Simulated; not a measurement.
# K4Se6Ge2, a composed functional: a self-consistent calculation at fixed positions

Program: an electronic-structure code (development build), plane waves with its own PAW datasets. The cell is a known structure type with other elements put in, then strained and with its atoms displaced. It was generated, and needn't be a real material.

## Input

Lengths are in Å, energies in eV and positions fractional. Keys for the starting density, mixing and convergence are left out.

```yaml
crystal:
  lattice:
    - [0.055704, 7.041763, -0.160647]
    - [6.652473, -3.466665, 0.205225]
    - [-1.371659, 3.696235, -8.039333]
  atoms:
    - { symbol: K, position: [0.781718, 0.389906, 0.82276] }
    - { symbol: K, position: [0.183828, 0.5541, 0.192038] }
    - { symbol: Se, position: [0.146356, 0.831862, 0.58903] }
    - { symbol: Se, position: [0.939725, 0.211568, 0.407592] }
    - { symbol: Ge, position: [0.117222, 0.058734, 0.800596] }
    - { symbol: Ge, position: [0.863713, 0.923331, 0.181382] }
    - { symbol: Se, position: [0.301186, 0.04805, 0.003723] }
    - { symbol: Se, position: [0.718196, 0.974575, 0.004991] }
    - { symbol: K, position: [0.565766, 0.763971, 0.621909] }
    - { symbol: K, position: [0.409442, 0.211651, 0.353367] }
    - { symbol: Se, position: [0.304845, 0.367442, 0.772501] }
    - { symbol: Se, position: [0.692959, 0.609059, 0.202501] }
kpoints:
  mp_grid: { grid: [3, 3, 3], shift: [0.5, 0.0, 0.0] }
magnetization:
  spin_polarized: false
scf:
  occupations: { method: fermi_dirac, width: 0.0107 }
  lower_state_search: "off"
hamiltonian:
  pseudopotentials: { kind: paw }
  xc: { exchange: { pbe: 0.83, rpw86: 0.17 }, correlation: pbe }
basis:
  ecutwfc: 420
```

## Result

- Free energy: -47620.9908 eV per cell, -3968.4159 eV per atom (its zero depends on the PAW datasets)
- Energy extrapolated to zero smearing: -47620.9908 eV per cell
- Valence electrons: 160
- k-points at the start of the run: 14
- Spin: not polarised

Electrons near each atom are the smooth valence density's integral over a sphere (radii in Å: K 1.40, Se 1.40, Ge 1.40). The spheres may overlap, only waves up to 11 Å⁻¹ are summed, and the values aren't ionic charges.

| Atom | Electrons |
|---|---|
| K 1 | 7.83 |
| K 2 | 7.83 |
| Se 3 | 15.29 |
| Se 4 | 15.00 |
| Ge 5 | 13.53 |
| Ge 6 | 13.15 |
| Se 7 | 14.97 |
| Se 8 | 15.04 |
| K 9 | 7.82 |
| K 10 | 7.85 |
| Se 11 | 15.25 |
| Se 12 | 15.23 |

Long-wave Fourier components of the smooth valence density, as its integral over the cell times exp(-iG·r), in electrons:

| h k l | d, Å | Re | Im |
|---|---|---|---|
| 0 0 1 | 7.925 | 16.5 | -1.16 |
| 0 1 0 | 6.556 | 30.3 | -6.05 |
| 1 -1 1 | 5.993 | 21.8 | -3.43 |
| 1 0 0 | 5.928 | 13.5 | -5.36 |
| 1 0 1 | 5.727 | 22.1 | 7.54 |
| 0 1 -1 | 5.609 | 5.88 | -4.38 |
| 1 -1 0 | 5.487 | 33.7 | 0.05 |
| 0 1 1 | 4.633 | 24.4 | 2.68 |
| 1 -1 2 | 4.291 | -38.1 | -0.82 |
| 1 0 -1 | 4.142 | -42.1 | 11.1 |
| 0 0 2 | 3.962 | -12.3 | -6.01 |
| 1 0 2 | 3.942 | 1.28 | 6.42 |
| 1 1 0 | 3.773 | 0.45 | -7.32 |
| 1 -1 -1 | 3.768 | 2.28 | -1.35 |

This state isn't known to be the ground state.
